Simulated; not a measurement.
# Fe2O2, PBEsol +U: a self-consistent calculation at fixed positions

Program: an electronic-structure code (development build), plane waves with its own PAW datasets. The cell is a known structure type with other elements put in, at an estimated volume. It was generated, and needn't be a real material.

## Input

Lengths are in Å, energies in eV and positions fractional. Keys for the starting density, mixing and convergence are left out.

```yaml
crystal:
  lattice:
    - [2.17810812, 2.17810812, 0.0]
    - [-2.17810812, 2.17810812, 0.0]
    - [0.0, 0.0, 4.35621624]
  atoms:
    - { symbol: Fe, position: [0.0, 0.0, 0.0], spin: 4.0 }
    - { symbol: Fe, position: [0.5, 0.5, 0.5], spin: 4.0 }
    - { symbol: O, position: [0.0, 0.0, 0.5] }
    - { symbol: O, position: [0.5, 0.5, 0.0] }
kpoints:
  mp_grid: { grid: [6, 6, 4], shift: [0.0, 0.0, 0.5] }
magnetization:
  spin_polarized: true
scf:
  occupations: { method: fermi_dirac }
hamiltonian:
  pseudopotentials: { kind: paw }
  xc: pbesol
  hubbard:
    projectors: all-electron-ortho-atomic
    sites: [{ species: Fe, l: d, u_eff: 4.19 }]
basis:
  ecutwfc: 420
```

## Result

- Free energy: -10015.1068 eV per cell, -2503.7767 eV per atom (its zero depends on the PAW datasets)
- Energy extrapolated to zero smearing: -10015.1067 eV per cell
- Valence electrons: 44
- k-points at the start of the run: 72 (the crystal's symmetry wasn't imposed)
- Spin: collinear
- Total spin moment of the cell: about 8.0 μB

Electrons near each atom are the smooth valence density's integral over a sphere (radii in Å: Fe 1.40, O 0.95). The spheres may overlap, only waves up to 11 Å⁻¹ are summed, and the values aren't ionic charges. The spin moments are the program's own, from other spheres that don't overlap.

| Atom | Electrons | Spin moment, μB |
|---|---|---|
| Fe 1 | 15.35 | 3.50 |
| Fe 2 | 15.35 | 3.50 |
| O 3 | 5.70 | 0.20 |
| O 4 | 5.70 | 0.20 |

Long-wave Fourier components of the smooth valence density, as its integral over the cell times exp(-iG·r), in electrons:

| h k l | d, Å | Re | Im |
|---|---|---|---|
| 0 1 1 | 2.515 | 12.4 | 0.00 |
| 0 1 -1 | 2.515 | 12.6 | 0.00 |
| 1 0 1 | 2.515 | 12.5 | 0.00 |
| 1 0 -1 | 2.515 | 12.5 | 0.00 |
| 0 0 2 | 2.178 | 24.9 | 0.00 |
| 1 1 0 | 2.178 | 24.9 | 0.00 |
| 1 -1 0 | 2.178 | 24.9 | 0.00 |
| 1 1 -1 | 1.948 | -0.25 | 0.00 |
| 1 -1 1 | 1.948 | 0.25 | 0.00 |
| 1 0 2 | 1.778 | 0.16 | 0.00 |
| 1 0 -2 | 1.778 | -0.16 | 0.00 |
| 0 2 0 | 1.540 | 16.2 | 0.00 |
| 1 1 2 | 1.540 | 16.0 | 0.00 |
| 1 1 -2 | 1.540 | 16.4 | 0.00 |

This state isn't known to be the ground state.
